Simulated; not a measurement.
# Cu2CoSnS4, r2SCAN: a self-consistent calculation at fixed positions

Program: an electronic-structure code (development build), plane waves with its own PAW datasets. The cell is a known structure type with other elements put in, at an estimated volume. It was generated, and needn't be a real material.

## Input

Lengths are in Å, energies in eV and positions fractional. Keys for the starting density, mixing and convergence are left out.

```yaml
crystal:
  lattice:
    - [0.0, 5.42219189, 0.0]
    - [5.42219189, 0.0, 0.0]
    - [2.71109595, 2.71109595, -5.41281276]
  atoms:
    - { symbol: Cu, position: [0.0, 0.0, 0.0] }
    - { symbol: Cu, position: [0.75, 0.25, 0.5] }
    - { symbol: Co, position: [0.25, 0.75, 0.5] }
    - { symbol: Sn, position: [0.5, 0.5, 0.0] }
    - { symbol: S, position: [0.37161, 0.88441, 0.74358] }
    - { symbol: S, position: [0.11559, 0.11519, 0.25642] }
    - { symbol: S, position: [0.88481, 0.37201, 0.74358] }
    - { symbol: S, position: [0.62799, 0.62839, 0.25642] }
kpoints:
  mp_grid: { grid: [4, 4, 4], shift: [0.0, 0.0, 0.0] }
magnetization:
  spin_polarized: false
scf:
  occupations: { method: fermi_dirac }
  lower_state_search: "off"
hamiltonian:
  pseudopotentials: { kind: paw }
  xc: r2scan
basis:
  ecutwfc: 500
```

## Result

- Free energy: -28058.0574 eV per cell, -3507.2572 eV per atom (its zero depends on the PAW datasets)
- Energy extrapolated to zero smearing: -28057.9193 eV per cell
- Valence electrons: 93
- k-points at the start of the run: 14
- Spin: not polarised

Electrons near each atom are the smooth valence density's integral over a sphere (radii in Å: Cu 1.40, Co 1.39, Sn 1.40, S 1.32). The spheres may overlap, only waves up to 11 Å⁻¹ are summed, and the values aren't ionic charges.

| Atom | Electrons |
|---|---|
| Cu 1 | 18.65 |
| Cu 2 | 18.66 |
| Co 3 | 16.56 |
| Sn 4 | 12.38 |
| S 5 | 5.45 |
| S 6 | 5.45 |
| S 7 | 5.45 |
| S 8 | 5.45 |

Long-wave Fourier components of the smooth valence density, as the integral over the cell of the density times exp(-iG·r), in electrons:

| h k l | d, Å | Re | Im |
|---|---|---|---|
| 0 0 1 | 5.413 | -4.67 | 0.00 |
| 0 1 1 | 4.848 | 6.58 | 2.01 |
| 1 0 1 | 4.848 | 6.58 | -2.01 |
| 0 1 0 | 4.848 | 6.58 | -2.01 |
| 1 0 0 | 4.848 | 6.58 | 2.01 |
| 1 1 1 | 3.834 | -4.35 | 0.00 |
| 1 -1 0 | 3.834 | -4.35 | 0.00 |
| 1 1 2 | 3.129 | 50.8 | 11.2 |
| 1 1 0 | 3.129 | 50.8 | -11.2 |
| 1 -1 1 | 3.129 | 50.8 | -11.2 |
| 1 -1 -1 | 3.129 | 50.8 | 11.2 |
| 0 1 2 | 3.004 | 6.24 | -2.01 |
| 0 1 -1 | 3.004 | 6.24 | 2.01 |
| 1 0 2 | 3.004 | 6.24 | 2.01 |

This state isn't known to be the ground state. Spin polarisation was switched off, and a magnetic state may lie much lower.
